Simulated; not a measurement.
# LiPd2Ge2, a composed functional: a self-consistent calculation at fixed positions

Program: an electronic-structure code (development build), plane waves with its own PAW datasets. The cell is a known structure type with other elements put in, then strained and with its atoms displaced. It was generated, and needn't be a real material.

## Input

Lengths are in Å, energies in eV and positions fractional. Keys for the starting density, mixing and convergence are left out.

```yaml
crystal:
  lattice:
    - [0.005863, 3.848944, -0.014409]
    - [3.857074, 0.005863, -0.006048]
    - [1.938583, 1.944352, -4.539766]
  atoms:
    - { symbol: Li, position: [0.98799, 0.001479, 0.012669] }
    - { symbol: Pd, position: [0.735909, 0.251826, 0.513793] }
    - { symbol: Pd, position: [0.262662, 0.756377, 0.499321] }
    - { symbol: Ge, position: [0.377532, 0.366835, 0.251573] }
    - { symbol: Ge, position: [0.627156, 0.640649, 0.748582] }
kpoints:
  mp_grid: { grid: [5, 5, 4], shift: [0.5, 0.0, 0.5] }
magnetization:
  spin_polarized: false
scf:
  occupations: { method: fermi_dirac }
  lower_state_search: "off"
hamiltonian:
  pseudopotentials: { kind: paw }
  xc: { exchange: r2scan, correlation: pbesol }
basis:
  ecutwfc: 500
```

## Result

- Free energy: -22808.8449 eV per cell, -4561.7690 eV per atom (its zero depends on the PAW datasets)
- Energy extrapolated to zero smearing: -22808.8217 eV per cell
- Valence electrons: 67
- k-points at the start of the run: 50
- Spin: not polarised

Electrons near each atom are the smooth valence density's integral over a sphere (radii in Å: Li 1.40, Pd 1.40, Ge 1.40). The spheres may overlap, only waves up to 11 Å⁻¹ are summed, and the values aren't ionic charges.

| Atom | Electrons |
|---|---|
| Li 1 | 2.66 |
| Pd 2 | 18.22 |
| Pd 3 | 18.23 |
| Ge 4 | 14.09 |
| Ge 5 | 14.23 |

Long-wave Fourier components of the smooth valence density, as its integral over the cell times exp(-iG·r), in electrons:

| h k l | d, Å | Re | Im |
|---|---|---|---|
| 0 0 1 | 4.529 | -27.3 | 1.03 |
| 0 1 1 | 3.553 | -13.1 | 0.15 |
| 1 0 1 | 3.552 | -11.8 | 0.18 |
| 0 1 0 | 3.545 | -11.4 | 0.30 |
| 1 0 0 | 3.533 | -15.2 | 0.36 |
| 1 1 1 | 2.729 | -1.49 | 0.62 |
| 1 -1 0 | 2.720 | -1.48 | -0.34 |
| 1 0 2 | 2.384 | 13.8 | -0.33 |
| 0 1 2 | 2.381 | 11.3 | -0.39 |
| 0 1 -1 | 2.374 | 13.2 | -0.19 |
| 1 0 -1 | 2.367 | 15.8 | 0.19 |
| 1 1 2 | 2.345 | 20.8 | -2.09 |
| 1 -1 1 | 2.335 | 18.5 | -0.20 |
| 1 1 0 | 2.329 | 18.5 | -0.24 |

This state isn't known to be the ground state.
